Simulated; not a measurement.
# Pr2Co2C4, PBE: a self-consistent calculation at fixed positions

Program: an electronic-structure code (development build), plane waves with its own PAW datasets. The cell is disordered. It was generated, and needn't be a real material.

## Input

Lengths are in Å, energies in eV and positions fractional. Keys for the starting density, mixing and convergence are left out.

```yaml
crystal:
  lattice:
    - [6.057254, -0.648871, -0.47951]
    - [0.167148, 3.865897, 1.315374]
    - [0.17561, -0.045338, 4.904762]
  atoms:
    - { symbol: Pr, position: [0.516651, 0.333452, 0.038167], spin: 2.0 }
    - { symbol: Pr, position: [0.084605, 0.392359, 0.625472], spin: 2.0 }
    - { symbol: Co, position: [0.183972, 0.769898, 0.051654], spin: 3.0 }
    - { symbol: Co, position: [0.946497, 0.16998, 0.175241], spin: 3.0 }
    - { symbol: C, position: [0.831532, 0.842444, 0.948292], spin: 0.0 }
    - { symbol: C, position: [0.245594, 0.989731, 0.406788], spin: 0.0 }
    - { symbol: C, position: [0.82502, 0.859565, 0.557538], spin: 0.0 }
    - { symbol: C, position: [0.680348, 0.423471, 0.493751], spin: 0.0 }
kpoints:
  mp_grid: { grid: [3, 5, 4], shift: [0.5, 0.5, 0.5] }
magnetization:
  spin_polarized: true
scf:
  occupations: { method: fermi_dirac }
hamiltonian:
  pseudopotentials: { kind: paw }
  xc: pbe
basis:
  ecutwfc: 420
```

## Result

- Free energy: -25116.2352 eV per cell, -3139.5294 eV per atom (its zero depends on the PAW datasets)
- Energy extrapolated to zero smearing: -25116.0043 eV per cell
- Valence electrons: 76
- k-points at the start of the run: 30
- Spin: collinear
- Total spin moment of the cell: about 1.4 μB

Electrons near each atom are the smooth valence density's integral over a sphere (radii in Å: Pr 1.40, Co 1.39, C 1.06). The spheres may overlap, only waves up to 11 Å⁻¹ are summed, and the values aren't ionic charges. The spin moments are the program's own, from other spheres that don't overlap.

| Atom | Electrons | Spin moment, μB |
|---|---|---|
| Pr 1 | 10.51 | 1.65 |
| Pr 2 | 10.71 | 1.44 |
| Co 3 | 16.71 | -1.06 |
| Co 4 | 17.03 | -0.80 |
| C 5 | 3.46 | -0.02 |
| C 6 | 3.51 | -0.07 |
| C 7 | 3.43 | 0.00 |
| C 8 | 3.31 | -0.04 |

Long-wave Fourier components of the smooth valence density, as its integral over the cell times exp(-iG·r), in electrons:

| h k l | d, Å | Re | Im |
|---|---|---|---|
| 1 0 0 | 6.088 | 21.6 | -7.52 |
| 0 0 1 | 4.659 | 17.2 | -13.6 |
| 0 1 0 | 3.869 | 2.53 | -6.24 |
| 1 0 -1 | 3.729 | 1.31 | -0.43 |
| 1 0 1 | 3.671 | 0.80 | -13.0 |
| 0 1 1 | 3.575 | -1.12 | -3.74 |
| 1 -1 0 | 3.383 | -4.04 | 1.91 |
| 1 -1 -1 | 3.200 | -7.47 | -6.81 |
| 1 1 0 | 3.158 | 19.6 | -0.61 |
| 2 0 0 | 3.044 | 3.30 | -5.77 |
| 1 1 1 | 2.977 | 13.1 | -9.84 |
| 0 1 -1 | 2.603 | 9.40 | 13.0 |
| 2 0 -1 | 2.567 | -3.08 | 3.16 |
| 2 0 1 | 2.530 | 6.91 | -6.05 |

This state isn't known to be the ground state. An open f shell has many self-consistent states, and a run often ends in a higher one.
